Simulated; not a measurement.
# Sb2F6, RPBE: a self-consistent calculation at fixed positions

Program: an electronic-structure code (development build), plane waves with its own PAW datasets. The cell is a known structure type with other elements put in, at an estimated volume, with no exact symmetry. It was generated, and needn't be a real material.

## Input

Lengths are in Å, energies in eV and positions fractional. Keys for the starting density, mixing and convergence are left out.

```yaml
crystal:
  lattice:
    - [2.42696579, 3.71557501, -0.06846595]
    - [2.48085603, -3.75133316, 0.05297028]
    - [0.02272685, 0.11818145, -7.22155615]
  atoms:
    - { symbol: Sb, position: [0.207389, 0.77979, 0.74818] }
    - { symbol: Sb, position: [0.8016, 0.211933, 0.25267] }
    - { symbol: F, position: [0.612544, 0.70069, 0.753442] }
    - { symbol: F, position: [0.711423, 0.60777, 0.248391] }
    - { symbol: F, position: [0.031916, 0.444801, 0.93318] }
    - { symbol: F, position: [0.039058, 0.438665, 0.563747] }
    - { symbol: F, position: [0.448976, 0.047556, 0.073846] }
    - { symbol: F, position: [0.445873, 0.035524, 0.424547] }
kpoints:
  mp_grid: { grid: [5, 4, 3], shift: [0.0, 0.5, 0.0] }
magnetization:
  spin_polarized: false
scf:
  occupations: { method: fermi_dirac }
  lower_state_search: "off"
hamiltonian:
  pseudopotentials: { kind: paw }
  xc: rpbe
basis:
  ecutwfc: 420
```

## Result

- Free energy: -17850.7318 eV per cell, -2231.3415 eV per atom (its zero depends on the PAW datasets)
- Energy extrapolated to zero smearing: -17850.7318 eV per cell
- Valence electrons: 72
- k-points at the start of the run: 30
- Spin: not polarised

Electrons near each atom are the smooth valence density's integral over a sphere (radii in Å: Sb 1.40, F 0.96). The spheres may overlap, only waves up to 11 Å⁻¹ are summed, and the values aren't ionic charges.

| Atom | Electrons |
|---|---|
| Sb 1 | 13.29 |
| Sb 2 | 13.33 |
| F 3 | 6.74 |
| F 4 | 6.74 |
| F 5 | 6.75 |
| F 6 | 6.75 |
| F 7 | 6.74 |
| F 8 | 6.77 |

Long-wave Fourier components of the smooth valence density, as the integral over the cell of the density times exp(-iG·r), in electrons:

| h k l | d, Å | Re | Im |
|---|---|---|---|
| 0 0 1 | 7.219 | -0.14 | -0.76 |
| 0 1 0 | 4.128 | -1.73 | 2.17 |
| 1 0 0 | 4.073 | 0.40 | 2.99 |
| 1 -1 0 | 3.732 | -27.5 | 0.42 |
| 0 0 2 | 3.609 | -16.6 | 0.46 |
| 0 1 -1 | 3.603 | 20.7 | 7.20 |
| 1 0 1 | 3.583 | 19.8 | 6.39 |
| 0 1 1 | 3.564 | -21.1 | -7.13 |
| 1 0 -1 | 3.512 | -20.0 | -5.48 |
| 1 -1 1 | 3.360 | -2.33 | -0.35 |
| 1 -1 -1 | 3.272 | 2.95 | -0.95 |
| 0 1 -2 | 2.734 | 1.37 | -12.3 |
| 1 0 2 | 2.733 | 0.79 | -11.7 |
| 0 1 2 | 2.701 | 1.21 | -12.2 |

This state isn't known to be the ground state.
